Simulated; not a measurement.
# TlCs2Sb6Mo, r2SCAN: a self-consistent calculation at fixed positions

Program: an electronic-structure code (development build), plane waves with its own PAW datasets. The cell is a slab in vacuum. It was generated, and needn't be a real material.

## Input

Lengths are in Å, energies in eV and positions fractional. Keys for the starting density, mixing and convergence are left out.

```yaml
crystal:
  lattice:
    - [7.832207, 0.0, 0.0]
    - [0.004284, -11.038897, 0.0]
    - [0.0, 0.0, 19.20451201]
  atoms:
    - { symbol: Tl, position: [0.885185, 0.385094, 0.44608194] }
    - { symbol: Cs, position: [0.387445, 0.138776, 0.44651443] }
    - { symbol: Cs, position: [0.376228, 0.642936, 0.44260432] }
    - { symbol: Sb, position: [0.122056, 0.880018, 0.52817495] }
    - { symbol: Sb, position: [0.915085, 0.097119, 0.44591684] }
    - { symbol: Sb, position: [0.18216, 0.400355, 0.55739568] }
    - { symbol: Sb, position: [0.911956, 0.672647, 0.44976655] }
    - { symbol: Sb, position: [0.629144, 0.379111, 0.55385846] }
    - { symbol: Sb, position: [0.669192, 0.885828, 0.53040021] }
    - { symbol: Mo, position: [0.903838, 0.893299, 0.45083207] }
kpoints:
  mp_grid: { grid: [3, 2, 1], shift: [0.5, 0.5, 0.0] }
magnetization:
  spin_polarized: false
scf:
  occupations: { method: fermi_dirac }
  lower_state_search: "off"
hamiltonian:
  pseudopotentials: { kind: paw }
  xc: r2scan
efield:
  axis: 3
  dipole_correction: true
basis:
  ecutwfc: 500
```

## Result

- Free energy: -66784.9020 eV per cell, -6678.4902 eV per atom (its zero depends on the PAW datasets)
- Energy extrapolated to zero smearing: -66784.7538 eV per cell
- Valence electrons: 135
- k-points at the start of the run: 3
- Spin: not polarised

Electrons near each atom are the smooth valence density's integral over a sphere (radii in Å: Tl 1.40, Cs 1.40, Sb 1.40, Mo 1.40). The spheres may overlap, only waves up to 11 Å⁻¹ are summed, and the values aren't ionic charges.

| Atom | Electrons |
|---|---|
| Tl 1 | 11.26 |
| Cs 2 | 6.69 |
| Cs 3 | 6.69 |
| Sb 4 | 13.31 |
| Sb 5 | 13.35 |
| Sb 6 | 12.86 |
| Sb 7 | 13.16 |
| Sb 8 | 12.90 |
| Sb 9 | 13.16 |
| Mo 10 | 13.47 |

Long-wave Fourier components of the smooth valence density, as its integral over the cell times exp(-iG·r), in electrons:

| h k l | d, Å | Re | Im |
|---|---|---|---|
| 0 0 1 | 19.204 | -126 | -8.18 |
| 0 1 0 | 11.039 | 5.58 | 5.67 |
| 0 0 2 | 9.602 | 102 | 14.1 |
| 0 1 1 | 9.570 | -2.25 | -11.8 |
| 0 1 -1 | 9.570 | -10.1 | -0.63 |
| 1 0 0 | 7.832 | 31.4 | 19.2 |
| 1 0 1 | 7.252 | -23.0 | -28.9 |
| 1 0 -1 | 7.252 | -36.0 | -7.45 |
| 0 1 2 | 7.245 | 0.94 | 17.3 |
| 0 1 -2 | 7.245 | 14.6 | -2.13 |
| 0 0 3 | 6.402 | -69.8 | -16.4 |
| 1 1 0 | 6.389 | 6.41 | 16.6 |
| 1 -1 0 | 6.387 | 12.6 | -2.46 |
| 1 0 2 | 6.069 | 12.5 | 34.9 |

This state isn't known to be the ground state.
